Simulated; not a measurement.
# Ru4In2, a composed functional: a self-consistent calculation at fixed positions

Program: an electronic-structure code (development build), plane waves with its own PAW datasets. The cell is a known structure type with other elements put in, then strained and with its atoms displaced. It was generated, and needn't be a real material.

## Input

Lengths are in Å, energies in eV and positions fractional. Keys for the starting density, mixing and convergence are left out.

```yaml
crystal:
  lattice:
    - [4.48331, -0.155006, 0.031476]
    - [-2.375894, 3.829461, 0.030264]
    - [0.038103, 0.064302, 5.387709]
  atoms:
    - { symbol: Ru, position: [0.378479, 0.689134, 0.738213] }
    - { symbol: Ru, position: [0.609786, 0.310198, 0.253841] }
    - { symbol: Ru, position: [0.988341, 0.995564, 0.007294] }
    - { symbol: Ru, position: [0.000366, 0.012085, 0.469743] }
    - { symbol: In, position: [0.333985, 0.644589, 0.230057] }
    - { symbol: In, position: [0.674479, 0.34298, 0.710749] }
kpoints:
  mp_grid: { grid: [3, 3, 2], shift: [0, 0, 0] }
magnetization:
  spin_polarized: false
scf:
  occupations: { method: gaussian, width: 0.0253 }
hamiltonian:
  pseudopotentials: { kind: paw }
  xc: { preset: r2scan0, exx: 0.136 }
basis:
  ecutwfc: 500
```

## Result

The hybrid ran on the mesh above. Its free energy and density were then corrected to a 5×5×4 mesh, by adding the change that an r2SCAN run showed between the two meshes.

- Free energy: -34778.9162 eV per cell, -5796.4860 eV per atom (its zero depends on the PAW datasets)
- Valence electrons: 90
- k-points at the start of the run: 10
- Spin: not polarised

Electrons near each atom are the smooth valence density's integral over a sphere (radii in Å: Ru 1.40, In 1.40). The spheres may overlap, only waves up to 11 Å⁻¹ are summed, and the values aren't ionic charges.

| Atom | Electrons |
|---|---|
| Ru 1 | 15.38 |
| Ru 2 | 15.51 |
| Ru 3 | 15.21 |
| Ru 4 | 15.31 |
| In 5 | 12.06 |
| In 6 | 11.98 |

Long-wave Fourier components of the smooth valence density, as its integral over the cell times exp(-iG·r), in electrons:

| h k l | d, Å | Re | Im |
|---|---|---|---|
| 0 0 1 | 5.386 | -2.37 | -3.44 |
| 1 -1 0 | 3.966 | 7.59 | 1.66 |
| 0 1 0 | 3.744 | 3.85 | -0.98 |
| 1 0 0 | 3.727 | -2.94 | 0.41 |
| 1 -1 1 | 3.194 | -3.82 | -2.05 |
| 1 -1 -1 | 3.193 | 6.11 | 5.85 |
| 0 1 1 | 3.111 | -5.26 | 1.14 |
| 1 0 1 | 3.102 | 1.13 | -2.85 |
| 0 1 -1 | 3.039 | 7.15 | 4.65 |
| 1 0 -1 | 3.029 | 1.36 | -0.03 |
| 0 0 2 | 2.693 | -13.2 | -3.36 |
| 1 -2 0 | 2.248 | 38.3 | 0.47 |
| 2 -1 0 | 2.237 | 36.6 | 1.17 |
| 1 -1 2 | 2.228 | 22.1 | 4.19 |

This state isn't known to be the ground state.
